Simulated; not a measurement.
# YbMn2Sb2, HSE06: a self-consistent calculation at fixed positions

Program: an electronic-structure code (development build), plane waves with its own PAW datasets. The cell is strained, with displaced atoms. It was generated, and needn't be a real material.

## Input

Lengths are in Å, energies in eV and positions fractional. Keys for the starting density, mixing and convergence are left out.

```yaml
crystal:
  lattice:
    - [4.513488, 0.012891, -0.010246]
    - [-2.24558, 3.883209, 0.007471]
    - [-0.016856, 0.004459, 7.418712]
  atoms:
    - { symbol: Yb, position: [0.012652, 0.996742, 0.009297], spin: 1.0 }
    - { symbol: Mn, position: [0.334025, 0.668133, 0.617615], spin: 4.5 }
    - { symbol: Mn, position: [0.67653, 0.360509, 0.377922], spin: 4.5 }
    - { symbol: Sb, position: [0.333286, 0.662479, 0.269689], spin: 0.0 }
    - { symbol: Sb, position: [0.695294, 0.362168, 0.746131], spin: 0.0 }
kpoints:
  mp_grid: { grid: [3, 3, 1], shift: [0, 0, 0] }
magnetization:
  spin_polarized: true
scf:
  occupations: { method: fermi_dirac }
hamiltonian:
  pseudopotentials: { kind: paw }
  xc: hse06
basis:
  ecutwfc: 420
```

## Result

The hybrid ran on the mesh above. Its free energy and density were then corrected to a 5×5×3 mesh, by adding the change that a PBE run showed between the two meshes.

- Free energy: -34570.5046 eV per cell, -6914.1009 eV per atom (its zero depends on the PAW datasets)
- Valence electrons: 84
- k-points at the start of the run: 5
- Spin: collinear
- Total spin moment of the cell: about 0.0 μB

Electrons near each atom are the smooth valence density's integral over a sphere (radii in Å: Yb 1.40, Mn 1.40, Sb 1.40). The spheres may overlap, only waves up to 11 Å⁻¹ are summed, and the values aren't ionic charges. The spin moments are the program's own, from other spheres that don't overlap.

| Atom | Electrons | Spin moment, μB |
|---|---|---|
| Yb 1 | 22.05 | 0.00 |
| Mn 2 | 14.03 | 4.26 |
| Mn 3 | 14.02 | -4.30 |
| Sb 4 | 13.44 | -0.01 |
| Sb 5 | 13.37 | 0.01 |

Long-wave Fourier components of the smooth valence density, as its integral over the cell times exp(-iG·r), in electrons:

| h k l | d, Å | Re | Im |
|---|---|---|---|
| 0 0 1 | 7.419 | -0.17 | -1.46 |
| 1 0 0 | 3.914 | -1.50 | -0.31 |
| 1 -1 0 | 3.894 | -2.53 | -2.34 |
| 0 1 0 | 3.890 | -7.20 | 2.57 |
| 0 0 2 | 3.709 | -0.84 | -0.05 |
| 1 0 -1 | 3.466 | 30.9 | -0.86 |
| 1 0 1 | 3.457 | 21.4 | -0.41 |
| 1 -1 -1 | 3.454 | 22.0 | -0.48 |
| 0 1 1 | 3.447 | 31.3 | -2.57 |
| 0 1 -1 | 3.443 | 24.1 | -0.43 |
| 1 -1 1 | 3.442 | 29.4 | -4.37 |
| 1 0 -2 | 2.697 | 36.3 | -0.35 |
| 1 -1 -2 | 2.692 | 7.68 | 0.62 |
| 1 0 2 | 2.688 | 6.42 | -4.62 |

This state isn't known to be the ground state.
